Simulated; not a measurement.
# Ce2Ru4, PBE: a self-consistent calculation at fixed positions

Program: an electronic-structure code (development build), plane waves with its own PAW datasets. The cell is a known structure type with other elements put in, then strained and with its atoms displaced. It was generated, and needn't be a real material.

## Input

Lengths are in Å, energies in eV and positions fractional. Keys for the starting density, mixing and convergence are left out.

```yaml
crystal:
  lattice:
    - [-0.019016, 3.782438, 3.798478]
    - [3.807263, -0.005368, 3.78483]
    - [3.830492, 3.79202, -0.028598]
  atoms:
    - { symbol: Ce, position: [0.965469, 0.049992, 0.99644] }
    - { symbol: Ce, position: [0.268288, 0.229901, 0.238306] }
    - { symbol: Ru, position: [0.647454, 0.614068, 0.618243] }
    - { symbol: Ru, position: [0.134454, 0.611556, 0.616077] }
    - { symbol: Ru, position: [0.623012, 0.638243, 0.10498] }
    - { symbol: Ru, position: [0.620853, 0.113047, 0.644188] }
kpoints:
  mp_grid: { grid: [4, 4, 4], shift: [0.5, 0.5, 0.0] }
magnetization:
  spin_polarized: false
scf:
  occupations: { method: fermi_dirac }
  lower_state_search: "off"
hamiltonian:
  pseudopotentials: { kind: paw }
  xc: pbe
basis:
  ecutwfc: 420
```

## Result

- Free energy: -36667.3265 eV per cell, -6111.2211 eV per atom (its zero depends on the PAW datasets)
- Energy extrapolated to zero smearing: -36667.1632 eV per cell
- Valence electrons: 88
- k-points at the start of the run: 32
- Spin: not polarised

Electrons near each atom are the smooth valence density's integral over a sphere (radii in Å: Ce 1.40, Ru 1.40). The spheres may overlap, only waves up to 11 Å⁻¹ are summed, and the values aren't ionic charges.

| Atom | Electrons |
|---|---|
| Ce 1 | 9.53 |
| Ce 2 | 9.49 |
| Ru 3 | 15.25 |
| Ru 4 | 15.22 |
| Ru 5 | 15.27 |
| Ru 6 | 15.28 |

Long-wave Fourier components of the smooth valence density, as its integral over the cell times exp(-iG·r), in electrons:

| h k l | d, Å | Re | Im |
|---|---|---|---|
| 0 0 1 | 4.421 | -8.36 | 11.7 |
| 1 0 0 | 4.406 | -10.8 | 12.2 |
| 0 1 0 | 4.385 | -9.58 | 7.97 |
| 1 1 1 | 4.377 | -9.54 | -12.1 |
| 0 1 1 | 3.828 | 2.82 | -3.01 |
| 1 1 0 | 3.806 | -3.15 | -0.70 |
| 1 0 1 | 3.790 | -3.97 | 1.80 |
| 1 0 -1 | 2.714 | 7.13 | 1.73 |
| 1 1 2 | 2.695 | 7.20 | -1.31 |
| 1 -1 0 | 2.692 | 6.48 | 1.70 |
| 0 1 -1 | 2.691 | 7.37 | -0.44 |
| 1 2 1 | 2.684 | 6.73 | -0.26 |
| 2 1 1 | 2.680 | 7.25 | 2.35 |
| 0 1 2 | 2.314 | 8.30 | 15.3 |

This state isn't known to be the ground state.
